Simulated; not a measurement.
# Pu2O2I2, PBE: a self-consistent calculation at fixed positions

Program: an electronic-structure code (development build), plane waves with its own PAW datasets. The cell matches entry 9009180 of the Crystallography Open Database, at 1.021 times its volume per atom.

## Input

Lengths are in Å, energies in eV and positions fractional. Keys for the starting density, mixing and convergence are left out.

```yaml
crystal:
  lattice:
    - [4.070287, 0.0, 0.0]
    - [0.0, 4.070287, 0.0]
    - [0.0, 0.0, 9.233167]
  atoms:
    - { symbol: Pu, position: [0.0, 0.5, 0.13] }
    - { symbol: Pu, position: [0.5, 0.0, 0.87] }
    - { symbol: O, position: [0.0, 0.0, 0.0] }
    - { symbol: O, position: [0.5, 0.5, 0.0] }
    - { symbol: I, position: [0.0, 0.5, 0.67] }
    - { symbol: I, position: [0.5, 0.0, 0.33] }
kpoints:
  mp_grid: { grid: [5, 5, 2], shift: [0.5, 0.5, 0.0] }
magnetization:
  spin_polarized: false
scf:
  occupations: { method: fermi_dirac }
  lower_state_search: "off"
hamiltonian:
  pseudopotentials: { kind: paw }
  xc: pbe
basis:
  ecutwfc: 420
```

## Result

- Free energy: -46308.3664 eV per cell, -7718.0611 eV per atom (its zero depends on the PAW datasets)
- Energy extrapolated to zero smearing: -46307.8168 eV per cell
- Valence electrons: 78
- k-points at the start of the run: 12
- Spin: not polarised

Electrons near each atom are the smooth valence density's integral over a sphere (radii in Å: Pu 1.40, O 0.95, I 1.40). The spheres may overlap, only waves up to 11 Å⁻¹ are summed, and the values aren't ionic charges.

| Atom | Electrons |
|---|---|
| Pu 1 | 13.22 |
| Pu 2 | 13.22 |
| O 3 | 5.68 |
| O 4 | 5.68 |
| I 5 | 15.10 |
| I 6 | 15.10 |

Long-wave Fourier components of the smooth valence density, as the integral over the cell of the density times exp(-iG·r), in electrons:

| h k l | d, Å | Re | Im |
|---|---|---|---|
| 0 0 1 | 9.233 | 16.1 | 0.00 |
| 0 0 2 | 4.617 | -4.93 | 0.00 |
| 0 1 1 | 3.724 | 0.00 | -7.22 |
| 0 1 -1 | 3.724 | 0.00 | 7.22 |
| 1 0 1 | 3.724 | 0.00 | 7.22 |
| 1 0 -1 | 3.724 | 0.00 | -7.22 |
| 0 0 3 | 3.078 | 17.8 | 0.00 |
| 0 1 2 | 3.053 | 0.00 | 32.6 |
| 0 1 -2 | 3.053 | 0.00 | -32.6 |
| 1 0 2 | 3.053 | 0.00 | -32.6 |
| 1 0 -2 | 3.053 | 0.00 | 32.6 |
| 1 1 0 | 2.878 | -24.7 | 0.00 |
| 1 -1 0 | 2.878 | -24.7 | 0.00 |
| 1 1 1 | 2.748 | 8.38 | 0.00 |

This state isn't known to be the ground state.
